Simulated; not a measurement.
# Pd2Si2Th, PBE: a self-consistent calculation at fixed positions

Program: an electronic-structure code (development build), plane waves with its own PAW datasets. The cell is strained, with displaced atoms. It was generated, and needn't be a real material.

## Input

Lengths are in Å, energies in eV and positions fractional. Keys for the starting density, mixing and convergence are left out.

```yaml
crystal:
  lattice:
    - [0.010559, 4.255832, -0.035838]
    - [4.258074, 0.010559, 0.03043]
    - [2.098268, 2.17565, -5.069203]
  atoms:
    - { symbol: Pd, position: [0.74496, 0.247266, 0.4993] }
    - { symbol: Pd, position: [0.311747, 0.793129, 0.461762] }
    - { symbol: Si, position: [0.337628, 0.438273, 0.21096] }
    - { symbol: Si, position: [0.656624, 0.614805, 0.708425] }
    - { symbol: Th, position: [0.049752, 0.037071, 0.046932] }
kpoints:
  mp_grid: { grid: [5, 5, 4], shift: [0.0, 0.5, 0.5] }
magnetization:
  spin_polarized: false
scf:
  occupations: { method: fermi_dirac }
  lower_state_search: "off"
hamiltonian:
  pseudopotentials: { kind: paw }
  xc: pbe
basis:
  ecutwfc: 420
```

## Result

- Free energy: -28454.0910 eV per cell, -5690.8182 eV per atom (its zero depends on the PAW datasets)
- Energy extrapolated to zero smearing: -28454.0524 eV per cell
- Valence electrons: 56
- k-points at the start of the run: 50
- Spin: not polarised

Electrons near each atom are the smooth valence density's integral over a sphere (radii in Å: Pd 1.40, Si 1.40, Th 1.40). The spheres may overlap, only waves up to 11 Å⁻¹ are summed, and the values aren't ionic charges.

| Atom | Electrons |
|---|---|
| Pd 1 | 17.63 |
| Pd 2 | 17.58 |
| Si 3 | 3.71 |
| Si 4 | 3.71 |
| Th 5 | 8.61 |

Long-wave Fourier components of the smooth valence density, as its integral over the cell times exp(-iG·r), in electrons:

| h k l | d, Å | Re | Im |
|---|---|---|---|
| 0 0 1 | 5.066 | -22.7 | -6.02 |
| 1 0 1 | 3.947 | 4.26 | -4.51 |
| 0 1 0 | 3.945 | 6.50 | -1.37 |
| 0 1 1 | 3.905 | 2.38 | -3.16 |
| 1 0 0 | 3.900 | -2.12 | -0.91 |
| 1 1 1 | 3.018 | -17.8 | 1.60 |
| 1 -1 0 | 3.002 | -17.6 | 1.29 |
| 1 0 2 | 2.667 | 2.91 | -1.84 |
| 0 1 -1 | 2.664 | -1.76 | 1.23 |
| 0 1 2 | 2.628 | 0.99 | -1.87 |
| 1 0 -1 | 2.624 | 10.2 | -2.31 |
| 1 -1 1 | 2.608 | 23.5 | 0.71 |
| 1 1 2 | 2.595 | 21.3 | -3.63 |
| 1 1 0 | 2.590 | 20.5 | -7.11 |

This state isn't known to be the ground state.
